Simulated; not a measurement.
# C2As4Hg2, r2SCAN with spin-orbit coupling: a self-consistent calculation at fixed positions

Program: an electronic-structure code (development build), plane waves with its own PAW datasets. The cell is a known structure type with other elements put in, at an estimated volume. It was generated, and needn't be a real material.

## Input

Lengths are in Å, energies in eV and positions fractional. Keys for the starting density, mixing and convergence are left out.

```yaml
crystal:
  lattice:
    - [0.0, 5.684553, 0.0]
    - [5.684553, 0.0, 0.0]
    - [2.842276, 2.842276, -5.684553]
  atoms:
    - { symbol: C, position: [0.5, 0.5, 0.0] }
    - { symbol: C, position: [0.25, 0.75, 0.5] }
    - { symbol: As, position: [0.375, 0.362, 0.75] }
    - { symbol: As, position: [0.638, 0.125, 0.25] }
    - { symbol: As, position: [0.875, 0.888, 0.75] }
    - { symbol: As, position: [0.112, 0.625, 0.25] }
    - { symbol: Hg, position: [0.0, 0.0, 0.0] }
    - { symbol: Hg, position: [0.75, 0.25, 0.5] }
kpoints:
  mp_grid: { grid: [4, 4, 3], shift: [0.0, 0.0, 0.5] }
magnetization:
  noncollinear: true
  spin_orbit: true
scf:
  occupations: { method: fermi_dirac }
hamiltonian:
  pseudopotentials: { kind: paw_fr }
  xc: r2scan
basis:
  ecutwfc: 500
```

## Result

- Free energy: -47543.8431 eV per cell, -5942.9804 eV per atom (its zero depends on the PAW datasets)
- Energy extrapolated to zero smearing: -47543.8136 eV per cell
- Valence electrons: 108
- k-points at the start of the run: 17
- Spin: spinor wavefunctions, with every site's spin moment under 0.01 μB

Electrons near each atom are the smooth valence density's integral over a sphere (radii in Å: C 1.06, As 1.40, Hg 1.40). The spheres may overlap, only waves up to 11 Å⁻¹ are summed, and the values aren't ionic charges.

| Atom | Electrons |
|---|---|
| C 1 | 3.10 |
| C 2 | 3.10 |
| As 3 | 14.01 |
| As 4 | 14.01 |
| As 5 | 14.01 |
| As 6 | 14.01 |
| Hg 7 | 19.04 |
| Hg 8 | 19.04 |

Long-wave Fourier components of the smooth valence density, as its integral over the cell times exp(-iG·r), in electrons:

| h k l | d, Å | Re | Im |
|---|---|---|---|
| 0 1 0 | 5.084 | 14.9 | -14.9 |
| 1 0 0 | 5.084 | 14.9 | 14.9 |
| 0 1 1 | 5.084 | 14.9 | 14.9 |
| 1 0 1 | 5.084 | 14.9 | -14.9 |
| 1 1 0 | 3.282 | 31.7 | 42.0 |
| 1 1 2 | 3.282 | 31.7 | -42.0 |
| 1 -1 1 | 3.282 | 31.7 | 42.0 |
| 1 -1 -1 | 3.282 | 31.7 | -42.0 |
| 0 1 2 | 3.153 | 9.50 | -9.50 |
| 0 1 -1 | 3.153 | 9.51 | 9.50 |
| 1 0 2 | 3.153 | 9.50 | 9.50 |
| 1 0 -1 | 3.153 | 9.50 | -9.51 |
| 0 0 2 | 2.842 | -10.7 | 0.00 |
| 0 2 1 | 2.842 | -10.4 | 0.00 |

This state isn't known to be the ground state.
